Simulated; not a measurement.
# Os2Si2Sm, PBE: a self-consistent calculation at fixed positions

Program: an electronic-structure code (development build), plane waves with its own PAW datasets. The cell is strained, with displaced atoms. It was generated, and needn't be a real material.

## Input

Lengths are in Å, energies in eV and positions fractional. Keys for the starting density, mixing and convergence are left out.

```yaml
crystal:
  lattice:
    - [0.023573, 4.176086, -0.108179]
    - [4.09326, 0.023573, -0.062969]
    - [2.132876, 2.227748, -5.053847]
  atoms:
    - { symbol: Os, position: [0.742776, 0.270591, 0.47784] }
    - { symbol: Os, position: [0.255043, 0.792651, 0.487492] }
    - { symbol: Si, position: [0.341048, 0.375534, 0.243165] }
    - { symbol: Si, position: [0.605118, 0.630065, 0.739757] }
    - { symbol: Sm, position: [0.991188, 0.03164, 0.959557] }
kpoints:
  mp_grid: { grid: [5, 5, 4], shift: [0.5, 0.0, 0.0] }
magnetization:
  spin_polarized: true
scf:
  occupations: { method: fermi_dirac }
hamiltonian:
  pseudopotentials: { kind: paw }
  xc: pbe
basis:
  ecutwfc: 420
```

## Result

- Free energy: -32287.7884 eV per cell, -6457.5577 eV per atom (its zero depends on the PAW datasets)
- Energy extrapolated to zero smearing: -32287.6428 eV per cell
- Valence electrons: 56
- k-points at the start of the run: 51
- Spin: collinear
- Total spin moment of the cell: about 5.6 μB

Electrons near each atom are the smooth valence density's integral over a sphere (radii in Å: Os 1.40, Si 1.40, Sm 1.40). The spheres may overlap, only waves up to 11 Å⁻¹ are summed, and the values aren't ionic charges. The spin moments are the program's own, from other spheres that don't overlap.

| Atom | Electrons | Spin moment, μB |
|---|---|---|
| Os 1 | 15.14 | -0.06 |
| Os 2 | 15.16 | -0.06 |
| Si 3 | 4.24 | 0.00 |
| Si 4 | 4.01 | 0.00 |
| Sm 5 | 13.79 | 5.44 |

Long-wave Fourier components of the smooth valence density, as the integral over the cell of the density times exp(-iG·r), in electrons:

| h k l | d, Å | Re | Im |
|---|---|---|---|
| 0 0 1 | 4.962 | -13.7 | 0.31 |
| 1 0 1 | 3.918 | 9.14 | 2.87 |
| 0 1 1 | 3.823 | 5.79 | 0.70 |
| 1 0 0 | 3.777 | 7.31 | 0.17 |
| 0 1 0 | 3.744 | 9.33 | -2.34 |
| 1 1 1 | 2.936 | -7.10 | 2.91 |
| 1 -1 0 | 2.906 | -7.12 | -1.11 |
| 1 0 2 | 2.659 | 5.97 | 4.04 |
| 0 1 2 | 2.611 | 10.2 | 2.41 |
| 1 1 2 | 2.593 | 22.1 | 3.00 |
| 0 1 -1 | 2.535 | 6.82 | -3.03 |
| 1 0 -1 | 2.529 | 8.11 | -1.31 |
| 1 -1 1 | 2.524 | 20.3 | 8.05 |
| 1 -1 -1 | 2.492 | 21.5 | 1.41 |

This state isn't known to be the ground state. An open f shell has many self-consistent states, and a run often ends in a higher one.
